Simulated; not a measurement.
# Cd6Lu2, a composed functional: a self-consistent calculation at fixed positions

Program: an electronic-structure code (development build), plane waves with its own PAW datasets. The cell matches entry 1524111 of the Crystallography Open Database, at 1.043 times its volume per atom.

## Input

Lengths are in Å, energies in eV and positions fractional. Keys for the starting density, mixing and convergence are left out.

```yaml
crystal:
  lattice:
    - [3.620508, 5.332897, 0.0]
    - [3.620508, -5.332897, 0.0]
    - [0.0, 0.0, -4.8385]
  atoms:
    - { symbol: Cd, position: [0.3079, 0.1179, 0.75] }
    - { symbol: Cd, position: [0.6921, 0.8821, 0.25] }
    - { symbol: Cd, position: [0.1179, 0.3079, 0.25] }
    - { symbol: Cd, position: [0.8821, 0.6921, 0.75] }
    - { symbol: Lu, position: [0.3679, 0.6321, 0.75] }
    - { symbol: Lu, position: [0.6321, 0.3679, 0.25] }
    - { symbol: Cd, position: [0.8249, 0.1751, 0.75] }
    - { symbol: Cd, position: [0.1751, 0.8249, 0.25] }
kpoints:
  mp_grid: { grid: [3, 3, 4], shift: [0.0, 0.0, 0.0] }
magnetization:
  spin_polarized: false
scf:
  occupations: { method: fermi_dirac }
  lower_state_search: "off"
hamiltonian:
  pseudopotentials: { kind: paw }
  xc:
    exchange: { pbe: { weight: 1.0, kappa: 0.739, mu: 0.217 } }
    correlation: pbe
basis:
  ecutwfc: 420
```

## Result

- Free energy: -78962.2549 eV per cell, -9870.2819 eV per atom (its zero depends on the PAW datasets)
- Energy extrapolated to zero smearing: -78962.1990 eV per cell
- Valence electrons: 170
- k-points at the start of the run: 12
- Spin: not polarised

Electrons near each atom are the smooth valence density's integral over a sphere (radii in Å: Cd 1.40, Lu 1.40). The spheres may overlap, only waves up to 11 Å⁻¹ are summed, and the values aren't ionic charges.

| Atom | Electrons |
|---|---|
| Cd 1 | 18.79 |
| Cd 2 | 18.79 |
| Cd 3 | 18.79 |
| Cd 4 | 18.79 |
| Lu 5 | 22.77 |
| Lu 6 | 22.77 |
| Cd 7 | 18.78 |
| Cd 8 | 18.78 |

Long-wave Fourier components of the smooth valence density, as its integral over the cell times exp(-iG·r), in electrons:

| h k l | d, Å | Re | Im |
|---|---|---|---|
| 0 1 0 | 5.991 | -0.20 | 0.00 |
| 1 0 0 | 5.991 | -0.20 | 0.00 |
| 1 -1 0 | 5.333 | 1.29 | 0.00 |
| 1 0 1 | 3.764 | 8.94 | 0.00 |
| 1 0 -1 | 3.764 | -8.94 | 0.00 |
| 0 1 1 | 3.764 | -8.94 | 0.00 |
| 0 1 -1 | 3.764 | 8.94 | 0.00 |
| 1 1 0 | 3.620 | 14.0 | 0.00 |
| 1 -1 1 | 3.583 | -5.83 | 0.00 |
| 1 -1 -1 | 3.583 | 5.83 | 0.00 |
| 2 -1 0 | 3.191 | -2.44 | 0.00 |
| 1 -2 0 | 3.191 | -2.44 | 0.00 |
| 0 2 0 | 2.995 | -36.6 | 0.00 |
| 2 0 0 | 2.995 | -36.6 | 0.00 |

This state isn't known to be the ground state.
